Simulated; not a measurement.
# Ce4Se3F4, a composed functional: a self-consistent calculation at fixed positions

Program: an electronic-structure code (development build), plane waves with its own PAW datasets. The cell is a known structure type with other elements put in, at an estimated volume. It was generated, and needn't be a real material.

## Input

Lengths are in Å, energies in eV and positions fractional. Keys for the starting density, mixing and convergence are left out.

```yaml
crystal:
  lattice:
    - [-8.631582, 0.0, 0.0]
    - [0.0, -4.104252, 0.0]
    - [0.0, 2.052126, 6.57393]
  atoms:
    - { symbol: Ce, position: [0.0, 0.0, 0.0] }
    - { symbol: Ce, position: [0.5, 0.01879, 0.03758] }
    - { symbol: Ce, position: [0.76387, 0.68561, 0.37122] }
    - { symbol: Ce, position: [0.23613, 0.68561, 0.37122] }
    - { symbol: Se, position: [0.64453, 0.35772, 0.71544] }
    - { symbol: Se, position: [0.35547, 0.35772, 0.71544] }
    - { symbol: Se, position: [0.0, 0.31172, 0.62344] }
    - { symbol: F, position: [0.7554, 0.0877, 0.1754] }
    - { symbol: F, position: [0.2446, 0.0877, 0.1754] }
    - { symbol: F, position: [0.0, 0.5861, 0.1722] }
    - { symbol: F, position: [0.5, 0.6179, 0.2358] }
kpoints:
  mp_grid: { grid: [2, 5, 3], shift: [0.5, 0.5, 0.5] }
magnetization:
  spin_polarized: false
scf:
  occupations: { method: gaussian, width: 0.0783 }
  lower_state_search: standard
hamiltonian:
  pseudopotentials: { kind: paw }
  xc: { exchange: r2scan, correlation: pbe }
basis:
  ecutwfc: 500
```

## Result

- Free energy: -46042.2031 eV per cell, -4185.6548 eV per atom (its zero depends on the PAW datasets)
- Energy extrapolated to zero smearing: -46042.1575 eV per cell
- Valence electrons: 124
- k-points at the start of the run: 8
- Spin: not polarised

Electrons near each atom are the smooth valence density's integral over a sphere (radii in Å: Ce 1.40, Se 1.40, F 0.96). The spheres may overlap, only waves up to 11 Å⁻¹ are summed, and the values aren't ionic charges.

| Atom | Electrons |
|---|---|
| Ce 1 | 9.36 |
| Ce 2 | 9.37 |
| Ce 3 | 9.36 |
| Ce 4 | 9.36 |
| Se 5 | 15.06 |
| Se 6 | 15.06 |
| Se 7 | 15.04 |
| F 8 | 6.81 |
| F 9 | 6.81 |
| F 10 | 6.83 |
| F 11 | 6.80 |

Long-wave Fourier components of the smooth valence density, as its integral over the cell times exp(-iG·r), in electrons:

| h k l | d, Å | Re | Im |
|---|---|---|---|
| 1 0 0 | 8.632 | -1.21 | 0.00 |
| 0 0 1 | 6.574 | -1.56 | -1.22 |
| 1 0 1 | 5.230 | -4.50 | -5.70 |
| 1 0 -1 | 5.230 | -4.50 | 5.70 |
| 2 0 0 | 4.316 | 6.98 | 0.00 |
| 0 1 0 | 3.918 | -12.1 | -19.3 |
| 0 1 -1 | 3.918 | -12.1 | 19.3 |
| 2 0 1 | 3.608 | 10.5 | 9.25 |
| 2 0 -1 | 3.608 | 10.5 | -9.25 |
| 1 1 0 | 3.567 | 3.98 | 0.83 |
| 1 1 -1 | 3.567 | 3.98 | -0.83 |
| 1 -1 0 | 3.567 | 3.98 | -0.83 |
| 1 -1 1 | 3.567 | 3.98 | 0.83 |
| 0 0 2 | 3.287 | -26.7 | -28.0 |

This state isn't known to be the ground state.
